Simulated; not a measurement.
# LaSi2Ru2, a composed functional: a self-consistent calculation at fixed positions

Program: an electronic-structure code (development build), plane waves with its own PAW datasets. The cell is a known structure type with other elements put in, at an estimated volume. It was generated, and needn't be a real material.

## Input

Lengths are in Å, energies in eV and positions fractional. Keys for the starting density, mixing and convergence are left out.

```yaml
crystal:
  lattice:
    - [0.0, 4.137951, 0.0]
    - [4.137951, 0.0, 0.0]
    - [2.068975, 2.068975, -5.190461]
  atoms:
    - { symbol: La, position: [0.0, 0.0, 0.0] }
    - { symbol: Si, position: [0.38, 0.38, 0.24] }
    - { symbol: Si, position: [0.62, 0.62, 0.76] }
    - { symbol: Ru, position: [0.75, 0.25, 0.5] }
    - { symbol: Ru, position: [0.25, 0.75, 0.5] }
kpoints:
  mp_grid: { grid: [3, 3, 2], shift: [0, 0, 0] }
magnetization:
  spin_polarized: false
scf:
  occupations: { method: fermi_dirac }
hamiltonian:
  pseudopotentials: { kind: paw }
  xc: { preset: r2scan0, exx: 0.122 }
basis:
  ecutwfc: 500
```

## Result

The hybrid ran on the mesh above. Its free energy and density were then corrected to a 5×5×4 mesh, by adding the change that an r2SCAN run showed between the two meshes.

- Free energy: -19326.6485 eV per cell, -3865.3297 eV per atom (its zero depends on the PAW datasets)
- Valence electrons: 51
- k-points at the start of the run: 8
- Spin: not polarised

Electrons near each atom are the smooth valence density's integral over a sphere (radii in Å: La 1.40, Si 1.40, Ru 1.40). The spheres may overlap, only waves up to 11 Å⁻¹ are summed, and the values aren't ionic charges.

| Atom | Electrons |
|---|---|
| La 1 | 8.20 |
| Si 2 | 3.76 |
| Si 3 | 3.76 |
| Ru 4 | 15.31 |
| Ru 5 | 15.31 |

Long-wave Fourier components of the smooth valence density, as its integral over the cell times exp(-iG·r), in electrons:

| h k l | d, Å | Re | Im |
|---|---|---|---|
| 0 0 1 | 5.191 | -19.1 | 0.00 |
| 0 1 0 | 3.844 | 2.99 | 0.00 |
| 1 0 0 | 3.844 | 2.99 | 0.00 |
| 0 1 1 | 3.844 | 2.99 | 0.00 |
| 1 0 1 | 3.844 | 2.99 | 0.00 |
| 1 1 1 | 2.926 | -13.2 | 0.00 |
| 1 -1 0 | 2.926 | -13.1 | 0.00 |
| 0 1 2 | 2.655 | 4.04 | 0.00 |
| 0 1 -1 | 2.655 | 4.05 | 0.00 |
| 1 0 2 | 2.655 | 4.04 | 0.00 |
| 1 0 -1 | 2.655 | 4.05 | 0.00 |
| 0 0 2 | 2.595 | 18.1 | 0.00 |
| 1 1 0 | 2.549 | 19.2 | 0.00 |
| 1 1 2 | 2.549 | 19.1 | 0.00 |

This state isn't known to be the ground state.
